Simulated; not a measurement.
# In4Sr2As4, PBEsol: a self-consistent calculation at fixed positions

Program: an electronic-structure code (development build), plane waves with its own PAW datasets. The cell matches entry 7707646 of the Crystallography Open Database, at 1.009 times its volume per atom.

## Input

Lengths are in Å, energies in eV and positions fractional. Keys for the starting density, mixing and convergence are left out.

```yaml
crystal:
  lattice:
    - [2.117597, 3.667784, 0.0]
    - [-2.117597, 3.667784, 0.0]
    - [0.0, 0.0, 18.165738]
  atoms:
    - { symbol: In, position: [0.33333, 0.33334, 0.1736] }
    - { symbol: In, position: [0.66667, 0.66666, 0.6736] }
    - { symbol: In, position: [0.33333, 0.33334, 0.3264] }
    - { symbol: In, position: [0.66667, 0.66666, 0.8264] }
    - { symbol: Sr, position: [0.0, 0.0, 0.0] }
    - { symbol: Sr, position: [0.0, 0.0, 0.5] }
    - { symbol: As, position: [0.33333, 0.33334, 0.60916] }
    - { symbol: As, position: [0.66667, 0.66666, 0.10916] }
    - { symbol: As, position: [0.33333, 0.33334, 0.89084] }
    - { symbol: As, position: [0.66667, 0.66666, 0.39084] }
kpoints:
  mp_grid: { grid: [5, 5, 1], shift: [0.0, 0.0, 0.5] }
magnetization:
  spin_polarized: false
scf:
  occupations: { method: methfessel_paxton, width: 0.0145 }
  lower_state_search: "off"
hamiltonian:
  pseudopotentials: { kind: paw }
  xc: pbesol
basis:
  ecutwfc: 420
```

## Result

- Free energy: -48344.2285 eV per cell, -4834.4229 eV per atom (its zero depends on the PAW datasets)
- Energy extrapolated to zero smearing: -48344.2285 eV per cell
- Valence electrons: 132
- k-points at the start of the run: 5
- Spin: not polarised

Electrons near each atom are the smooth valence density's integral over a sphere (radii in Å: In 1.40, Sr 1.40, As 1.40). The spheres may overlap, only waves up to 11 Å⁻¹ are summed, and the values aren't ionic charges.

| Atom | Electrons |
|---|---|
| In 1 | 11.48 |
| In 2 | 11.48 |
| In 3 | 11.48 |
| In 4 | 11.48 |
| Sr 5 | 8.05 |
| Sr 6 | 8.05 |
| As 7 | 14.13 |
| As 8 | 14.13 |
| As 9 | 14.13 |
| As 10 | 14.13 |

Long-wave Fourier components of the smooth valence density, as its integral over the cell times exp(-iG·r), in electrons:

| h k l | d, Å | Re | Im |
|---|---|---|---|
| 0 0 2 | 9.083 | 1.42 | 0.00 |
| 0 0 4 | 4.541 | -45.8 | 0.00 |
| 0 1 0 | 3.668 | -29.1 | 0.00 |
| 1 0 0 | 3.668 | -29.1 | 0.00 |
| 1 1 0 | 3.668 | -29.1 | 0.00 |
| 0 1 1 | 3.595 | -1.98 | 0.00 |
| 0 1 -1 | 3.595 | 1.98 | 0.00 |
| 1 0 1 | 3.595 | -1.98 | 0.00 |
| 1 0 -1 | 3.595 | 1.98 | 0.00 |
| 1 1 1 | 3.595 | 1.98 | 0.00 |
| 1 1 -1 | 3.595 | -1.98 | 0.00 |
| 0 1 2 | 3.401 | 15.9 | 0.00 |
| 0 1 -2 | 3.401 | 15.9 | 0.00 |
| 1 0 2 | 3.401 | 15.9 | 0.00 |

This state isn't known to be the ground state.
